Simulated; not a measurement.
# V2C2, HSE06: a self-consistent calculation at fixed positions

Program: an electronic-structure code (development build), plane waves with its own PAW datasets. The cell is strained, with displaced atoms. It was generated, and needn't be a real material.

## Input

Lengths are in Å, energies in eV and positions fractional. Keys for the starting density, mixing and convergence are left out.

```yaml
crystal:
  lattice:
    - [-2.09279, -0.006008, 2.094082]
    - [2.090273, -0.00933, 2.091565]
    - [-0.003322, 4.188321, -0.015338]
  atoms:
    - { symbol: V, position: [0.982024, 0.960944, 0.991006], spin: 2.0 }
    - { symbol: V, position: [0.482117, 0.509078, 0.476833], spin: 2.0 }
    - { symbol: C, position: [0.9444, 0.045411, 0.488009] }
    - { symbol: C, position: [0.421607, 0.48704, 0.026627] }
kpoints:
  mp_grid: { grid: [6, 6, 4], shift: [0, 0, 0] }
magnetization:
  spin_polarized: true
scf:
  occupations: { method: fermi_dirac }
hamiltonian:
  pseudopotentials: { kind: paw }
  xc: hse06
basis:
  ecutwfc: 420
```

## Result

- Free energy: -6325.0701 eV per cell, -1581.2675 eV per atom (its zero depends on the PAW datasets)
- Energy extrapolated to zero smearing: -6325.0436 eV per cell
- Valence electrons: 34
- k-points at the start of the run: 76
- Spin: collinear, with every site's spin moment under 0.01 μB

Electrons near each atom are the smooth valence density's integral over a sphere (radii in Å: V 1.40, C 1.06). The spheres may overlap, only waves up to 11 Å⁻¹ are summed, and the values aren't ionic charges.

| Atom | Electrons |
|---|---|
| V 1 | 13.03 |
| V 2 | 13.14 |
| C 3 | 4.02 |
| C 4 | 4.09 |

Long-wave Fourier components of the smooth valence density, as the integral over the cell of the density times exp(-iG·r), in electrons:

| h k l | d, Å | Re | Im |
|---|---|---|---|
| 0 0 1 | 4.188 | 0.06 | -1.66 |
| 1 0 0 | 2.961 | 0.14 | -0.32 |
| 0 1 0 | 2.957 | -0.34 | 1.61 |
| 0 1 -1 | 2.423 | 10.1 | 0.11 |
| 1 0 -1 | 2.422 | 10.7 | -1.53 |
| 1 0 1 | 2.413 | 10.1 | 1.57 |
| 0 1 1 | 2.408 | 9.88 | 3.25 |
| 0 0 2 | 2.094 | 14.2 | 2.11 |
| 1 1 0 | 2.093 | 13.9 | 3.23 |
| 1 -1 0 | 2.091 | 14.0 | 1.59 |
| 1 1 -1 | 1.878 | -0.51 | 2.76 |
| 1 -1 1 | 1.872 | 0.47 | -2.43 |
| 1 -1 -1 | 1.870 | -0.10 | -1.01 |
| 1 1 1 | 1.867 | -0.39 | 1.26 |

This state isn't known to be the ground state.
